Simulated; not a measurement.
# In5CoHo, r2SCAN: a self-consistent calculation at fixed positions

Program: an electronic-structure code (development build), plane waves with its own PAW datasets. The cell is strained, with displaced atoms. It was generated, and needn't be a real material.

## Input

Lengths are in Å, energies in eV and positions fractional. Keys for the starting density, mixing and convergence are left out.

```yaml
crystal:
  lattice:
    - [4.512125, 0.023842, -0.049164]
    - [0.023842, 4.372824, -0.018608]
    - [-0.080131, -0.030328, 7.325521]
  atoms:
    - { symbol: In, position: [0.007748, 0.524166, 0.318726], spin: 0.0 }
    - { symbol: In, position: [0.457289, 0.96938, 0.29445], spin: 0.0 }
    - { symbol: In, position: [0.97522, 0.509087, 0.712812], spin: 0.0 }
    - { symbol: In, position: [0.50556, 0.970892, 0.689391], spin: 0.0 }
    - { symbol: Co, position: [0.011792, 0.975416, 0.491149], spin: 3.0 }
    - { symbol: In, position: [0.512346, 0.511184, 0.009247], spin: 0.0 }
    - { symbol: Ho, position: [0.015083, 0.004959, 0.985778], spin: 4.0 }
kpoints:
  mp_grid: { grid: [4, 4, 3], shift: [0.5, 0.0, 0.0] }
magnetization:
  spin_polarized: true
scf:
  occupations: { method: fermi_dirac }
hamiltonian:
  pseudopotentials: { kind: paw }
  xc: r2scan
basis:
  ecutwfc: 500
```

## Result

- Free energy: -44523.7798 eV per cell, -6360.5400 eV per atom (its zero depends on the PAW datasets)
- Energy extrapolated to zero smearing: -44523.7111 eV per cell
- Valence electrons: 103
- k-points at the start of the run: 24
- Spin: collinear
- Total spin moment of the cell: about 3.8 μB

Electrons near each atom are the smooth valence density's integral over a sphere (radii in Å: In 1.40, Co 1.39, Ho 1.40). The spheres may overlap, only waves up to 11 Å⁻¹ are summed, and the values aren't ionic charges. The spin moments are the program's own, from other spheres that don't overlap.

| Atom | Electrons | Spin moment, μB |
|---|---|---|
| In 1 | 11.68 | 0.00 |
| In 2 | 11.64 | 0.00 |
| In 3 | 11.64 | 0.00 |
| In 4 | 11.60 | -0.01 |
| Co 5 | 16.89 | 0.00 |
| In 6 | 11.62 | -0.01 |
| Ho 7 | 18.98 | 3.74 |

Long-wave Fourier components of the smooth valence density, as its integral over the cell times exp(-iG·r), in electrons:

| h k l | d, Å | Re | Im |
|---|---|---|---|
| 0 0 1 | 7.324 | -0.50 | 0.52 |
| 1 0 0 | 4.511 | 21.9 | -3.17 |
| 0 1 0 | 4.372 | 21.2 | 8.12 |
| 1 0 -1 | 3.879 | -3.53 | -0.95 |
| 1 0 1 | 3.804 | -12.0 | 2.30 |
| 0 1 -1 | 3.768 | -8.46 | -3.99 |
| 0 1 1 | 3.741 | -6.31 | -3.59 |
| 0 0 2 | 3.662 | 10.1 | 4.59 |
| 1 1 0 | 3.156 | 4.02 | -5.74 |
| 1 -1 0 | 3.123 | 3.22 | -5.27 |
| 1 1 -1 | 2.921 | 17.1 | -1.94 |
| 1 -1 -1 | 2.882 | 18.8 | 2.10 |
| 1 1 1 | 2.877 | 16.9 | -3.82 |
| 1 0 -2 | 2.874 | 15.5 | -9.06 |

This state isn't known to be the ground state. An open f shell has many self-consistent states, and a run often ends in a higher one.
